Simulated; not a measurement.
# O6Sr2PbDy, a composed functional: a self-consistent calculation at fixed positions

Program: an electronic-structure code (development build), plane waves with its own PAW datasets. The cell is a known structure type with other elements put in, then strained and with its atoms displaced. It was generated, and needn't be a real material.

## Input

Lengths are in Å, energies in eV and positions fractional. Keys for the starting density, mixing and convergence are left out.

```yaml
crystal:
  lattice:
    - [-0.038219, 4.394904, 4.325573]
    - [4.215008, 0.038798, 4.248556]
    - [4.18949, 4.292369, 0.064316]
  atoms:
    - { symbol: O, position: [0.773334, 0.240189, 0.248912] }
    - { symbol: O, position: [0.27013, 0.754619, 0.241695] }
    - { symbol: O, position: [0.255391, 0.740658, 0.739461] }
    - { symbol: O, position: [0.747643, 0.244567, 0.757245] }
    - { symbol: O, position: [0.247979, 0.258626, 0.72192] }
    - { symbol: O, position: [0.767547, 0.774921, 0.22761] }
    - { symbol: Sr, position: [0.243507, 0.264392, 0.254702] }
    - { symbol: Sr, position: [0.747389, 0.758286, 0.74315] }
    - { symbol: Pb, position: [0.994576, 0.006837, 0.002398] }
    - { symbol: Dy, position: [0.491398, 0.507421, 0.503351] }
kpoints:
  mp_grid: { grid: [4, 4, 4], shift: [0.0, 0.5, 0.5] }
magnetization:
  spin_polarized: false
scf:
  occupations: { method: methfessel_paxton, width: 0.0258 }
  lower_state_search: "off"
hamiltonian:
  pseudopotentials: { kind: paw }
  xc:
    exchange: { pbe: { weight: 1.0, kappa: 1.252, mu: 0.2752 } }
    correlation: { pbe: { weight: 1.0, beta: 0.0647 } }
basis:
  ecutwfc: 420
```

## Result

- Free energy: -33314.0532 eV per cell, -3331.4053 eV per atom (its zero depends on the PAW datasets)
- Energy extrapolated to zero smearing: -33314.0517 eV per cell
- Valence electrons: 90
- k-points at the start of the run: 32
- Spin: not polarised

Electrons near each atom are the smooth valence density's integral over a sphere (radii in Å: O 0.95, Sr 1.40, Pb 1.40, Dy 1.40). The spheres may overlap, only waves up to 11 Å⁻¹ are summed, and the values aren't ionic charges.

| Atom | Electrons |
|---|---|
| O 1 | 5.69 |
| O 2 | 5.66 |
| O 3 | 5.70 |
| O 4 | 5.66 |
| O 5 | 5.67 |
| O 6 | 5.71 |
| Sr 7 | 7.93 |
| Sr 8 | 7.93 |
| Pb 9 | 12.49 |
| Dy 10 | 18.44 |

Long-wave Fourier components of the smooth valence density, as its integral over the cell times exp(-iG·r), in electrons:

| h k l | d, Å | Re | Im |
|---|---|---|---|
| 1 0 0 | 5.009 | -5.00 | -0.53 |
| 1 1 1 | 4.949 | -5.19 | -0.02 |
| 0 1 0 | 4.891 | -5.03 | 0.24 |
| 0 0 1 | 4.853 | -6.19 | 0.12 |
| 1 0 1 | 4.322 | 23.0 | 1.40 |
| 1 1 0 | 4.253 | 23.2 | 1.31 |
| 0 1 1 | 4.221 | 23.0 | -1.16 |
| 2 1 1 | 3.083 | 20.8 | 1.12 |
| 1 -1 0 | 3.042 | 20.4 | 5.24 |
| 1 0 -1 | 3.000 | 20.2 | 4.01 |
| 1 1 2 | 2.998 | 19.9 | 0.51 |
| 1 2 1 | 2.992 | 20.1 | -2.38 |
| 0 1 -1 | 2.983 | 20.3 | 1.37 |
| 2 0 1 | 2.632 | -1.68 | -0.84 |

This state isn't known to be the ground state.
